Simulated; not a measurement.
# SnSe2, PBE with spin-orbit coupling: a self-consistent calculation at fixed positions

Program: an electronic-structure code (development build), plane waves with its own PAW datasets. The cell is strained, with displaced atoms. It was generated, and needn't be a real material.

## Input

Lengths are in Å, energies in eV and positions fractional. Keys for the starting density, mixing and convergence are left out.

```yaml
crystal:
  lattice:
    - [1.900555, 3.34332, 0.023389]
    - [-2.043722, 3.425978, 0.026518]
    - [-0.005038, 0.046393, 6.287656]
  atoms:
    - { symbol: Sn, position: [0.994625, 0.00386, 0.997626] }
    - { symbol: Se, position: [0.333945, 0.323186, 0.256572] }
    - { symbol: Se, position: [0.686786, 0.659065, 0.746151] }
kpoints:
  mp_grid: { grid: [5, 5, 3], shift: [0.0, 0.0, 0.5] }
magnetization:
  noncollinear: true
  spin_orbit: true
scf:
  occupations: { method: fermi_dirac }
hamiltonian:
  pseudopotentials: { kind: paw_fr }
  xc: pbe
basis:
  ecutwfc: 420
```

## Result

- Free energy: -16965.7987 eV per cell, -5655.2662 eV per atom (its zero depends on the PAW datasets)
- Energy extrapolated to zero smearing: -16965.7945 eV per cell
- Valence electrons: 46
- k-points at the start of the run: 38
- Spin: spinor wavefunctions, with every site's spin moment under 0.01 μB

Electrons near each atom are the smooth valence density's integral over a sphere (radii in Å: Sn 1.40, Se 1.40). The spheres may overlap, only waves up to 11 Å⁻¹ are summed, and the values aren't ionic charges.

| Atom | Electrons |
|---|---|
| Sn 1 | 12.10 |
| Se 2 | 14.89 |
| Se 3 | 14.91 |

Long-wave Fourier components of the smooth valence density, as its integral over the cell times exp(-iG·r), in electrons:

| h k l | d, Å | Re | Im |
|---|---|---|---|
| 0 0 1 | 6.287 | 11.0 | 0.17 |
| 0 1 0 | 3.470 | -2.63 | -0.86 |
| 1 1 0 | 3.382 | -4.19 | 0.20 |
| 1 0 0 | 3.345 | -1.54 | 0.97 |
| 0 0 2 | 3.144 | -13.9 | 0.63 |
| 0 1 1 | 3.049 | -10.6 | -0.97 |
| 0 1 -1 | 3.027 | 27.5 | 0.93 |
| 1 1 1 | 2.997 | 26.5 | -0.13 |
| 1 0 1 | 2.961 | -11.0 | 1.79 |
| 1 1 -1 | 2.960 | -9.53 | -0.03 |
| 1 0 -1 | 2.945 | 27.5 | -0.96 |
| 0 1 2 | 2.340 | 16.1 | 0.41 |
| 0 1 -2 | 2.320 | 14.1 | 0.21 |
| 1 1 2 | 2.320 | 15.3 | 0.02 |

This state isn't known to be the ground state.
